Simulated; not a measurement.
# U3Ge7Fe2, r2SCAN: a self-consistent calculation at fixed positions

Program: an electronic-structure code (development build), plane waves with its own PAW datasets. The cell matches entry 4344110 of the Crystallography Open Database, at 1.023 times its volume per atom.

## Input

Lengths are in Å, energies in eV and positions fractional. Keys for the starting density, mixing and convergence are left out.

```yaml
crystal:
  lattice:
    - [4.198543, 0.0, 0.0]
    - [2.099271, -12.586762, 0.0]
    - [0.0, 0.0, -4.187559]
  atoms:
    - { symbol: U, position: [0.0, 0.0, 0.0] }
    - { symbol: U, position: [0.3164, 0.3672, 0.5] }
    - { symbol: U, position: [0.6836, 0.6328, 0.5] }
    - { symbol: Ge, position: [0.5, 0.0, 0.5] }
    - { symbol: Ge, position: [0.2207, 0.5586, 0.0] }
    - { symbol: Ge, position: [0.7793, 0.4414, 0.0] }
    - { symbol: Ge, position: [0.41286, 0.17428, 0.0] }
    - { symbol: Ge, position: [0.58714, 0.82572, 0.0] }
    - { symbol: Ge, position: [0.08727, 0.82546, 0.5] }
    - { symbol: Ge, position: [0.91273, 0.17454, 0.5] }
    - { symbol: Fe, position: [0.12817, 0.74366, 0.0] }
    - { symbol: Fe, position: [0.87183, 0.25634, 0.0] }
kpoints:
  mp_grid: { grid: [4, 2, 4], shift: [0.0, 0.5, 0.0] }
magnetization:
  spin_polarized: false
scf:
  occupations: { method: cold, width: 0.2239 }
  lower_state_search: standard
hamiltonian:
  pseudopotentials: { kind: paw }
  xc: r2scan
basis:
  ecutwfc: 500
```

## Result

- Free energy: -81390.5837 eV per cell, -6782.5486 eV per atom (its zero depends on the PAW datasets)
- Energy extrapolated to zero smearing: -81390.5473 eV per cell
- Valence electrons: 172
- k-points at the start of the run: 12
- Spin: not polarised

Electrons near each atom are the smooth valence density's integral over a sphere (radii in Å: U 1.40, Ge 1.40, Fe 1.40). The spheres may overlap, only waves up to 11 Å⁻¹ are summed, and the values aren't ionic charges.

| Atom | Electrons |
|---|---|
| U 1 | 10.90 |
| U 2 | 10.78 |
| U 3 | 10.78 |
| Ge 4 | 12.98 |
| Ge 5 | 13.26 |
| Ge 6 | 13.26 |
| Ge 7 | 13.21 |
| Ge 8 | 13.21 |
| Ge 9 | 13.22 |
| Ge 10 | 13.22 |
| Fe 11 | 16.30 |
| Fe 12 | 16.30 |

Long-wave Fourier components of the smooth valence density, as the integral over the cell of the density times exp(-iG·r), in electrons:

| h k l | d, Å | Re | Im |
|---|---|---|---|
| 0 1 0 | 12.587 | 7.37 | 0.00 |
| 0 2 0 | 6.293 | -18.5 | 0.00 |
| 0 3 0 | 4.196 | -18.6 | 0.00 |
| 0 0 1 | 4.188 | 29.9 | 0.00 |
| 1 0 0 | 4.141 | 13.0 | 0.00 |
| 1 1 0 | 4.141 | 13.0 | 0.00 |
| 0 1 1 | 3.973 | -14.3 | 0.00 |
| 0 1 -1 | 3.973 | -14.3 | 0.00 |
| 1 2 0 | 3.755 | -20.1 | 0.00 |
| 1 -1 0 | 3.755 | -20.1 | 0.00 |
| 0 2 1 | 3.486 | -11.8 | 0.00 |
| 0 2 -1 | 3.486 | -11.8 | 0.00 |
| 1 3 0 | 3.224 | -13.7 | 0.00 |
| 1 -2 0 | 3.224 | -13.7 | 0.00 |

This state isn't known to be the ground state. Spin polarisation was switched off, and a magnetic state may lie much lower.
